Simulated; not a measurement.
# WInBa2O6, LDA: a self-consistent calculation at fixed positions

Program: an electronic-structure code (development build), plane waves with its own PAW datasets. The cell is a known structure type with other elements put in, then strained and with its atoms displaced. It was generated, and needn't be a real material.

## Input

Lengths are in Å, energies in eV and positions fractional. Keys for the starting density, mixing and convergence are left out.

```yaml
crystal:
  lattice:
    - [-3.068744, 2.863738, 4.141322]
    - [2.960058, -2.988575, 4.152761]
    - [3.138929, 3.05876, -4.229741]
  atoms:
    - { symbol: W, position: [0.015214, 0.023557, 0.024785] }
    - { symbol: In, position: [0.522894, 0.475328, 0.003688] }
    - { symbol: Ba, position: [0.72392, 0.22319, 0.456046] }
    - { symbol: Ba, position: [0.206286, 0.727659, 0.461524] }
    - { symbol: O, position: [0.220238, 0.209005, 0.454797] }
    - { symbol: O, position: [0.226527, 0.787307, 0.997229] }
    - { symbol: O, position: [0.792842, 0.759048, 0.502038] }
    - { symbol: O, position: [0.736074, 0.229064, 0.968619] }
    - { symbol: O, position: [0.207121, 0.23141, 0.98853] }
    - { symbol: O, position: [0.752751, 0.745598, 0.97123] }
kpoints:
  mp_grid: { grid: [4, 4, 4], shift: [0.5, 0.0, 0.5] }
magnetization:
  spin_polarized: false
scf:
  occupations: { method: cold, width: 0.1756 }
  lower_state_search: "off"
hamiltonian:
  pseudopotentials: { kind: paw }
  xc: lda
basis:
  ecutwfc: 420
```

## Result

- Free energy: -30485.2823 eV per cell, -3048.5282 eV per atom (its zero depends on the PAW datasets)
- Energy extrapolated to zero smearing: -30485.2648 eV per cell
- Valence electrons: 83
- k-points at the start of the run: 32
- Spin: not polarised

Electrons near each atom are the smooth valence density's integral over a sphere (radii in Å: W 1.40, In 1.40, Ba 1.40, O 0.95). The spheres may overlap, only waves up to 11 Å⁻¹ are summed, and the values aren't ionic charges.

| Atom | Electrons |
|---|---|
| W 1 | 13.42 |
| In 2 | 11.74 |
| Ba 3 | 7.35 |
| Ba 4 | 7.38 |
| O 5 | 5.70 |
| O 6 | 5.67 |
| O 7 | 5.61 |
| O 8 | 5.73 |
| O 9 | 5.74 |
| O 10 | 5.64 |

Long-wave Fourier components of the smooth valence density, as its integral over the cell times exp(-iG·r), in electrons:

| h k l | d, Å | Re | Im |
|---|---|---|---|
| 1 0 -1 | 4.971 | 2.05 | 2.02 |
| 0 1 -1 | 4.886 | 2.48 | -1.95 |
| 0 1 0 | 4.853 | 4.64 | -2.76 |
| 1 0 0 | 4.751 | 5.30 | 0.85 |
| 0 0 1 | 4.296 | 18.8 | -3.60 |
| 1 -1 0 | 4.199 | 18.3 | -5.65 |
| 1 1 -1 | 4.145 | 18.5 | -3.72 |
| 1 -1 -1 | 3.048 | 12.9 | -0.59 |
| 1 1 -2 | 3.043 | 13.3 | 0.99 |
| 1 -1 1 | 2.960 | 11.9 | -1.75 |
| 0 2 -1 | 2.955 | 12.2 | 3.98 |
| 2 0 -1 | 2.945 | 11.8 | -5.06 |
| 1 1 0 | 2.926 | 12.2 | -0.88 |
| 1 0 -2 | 2.626 | 3.00 | 1.64 |

This state isn't known to be the ground state.
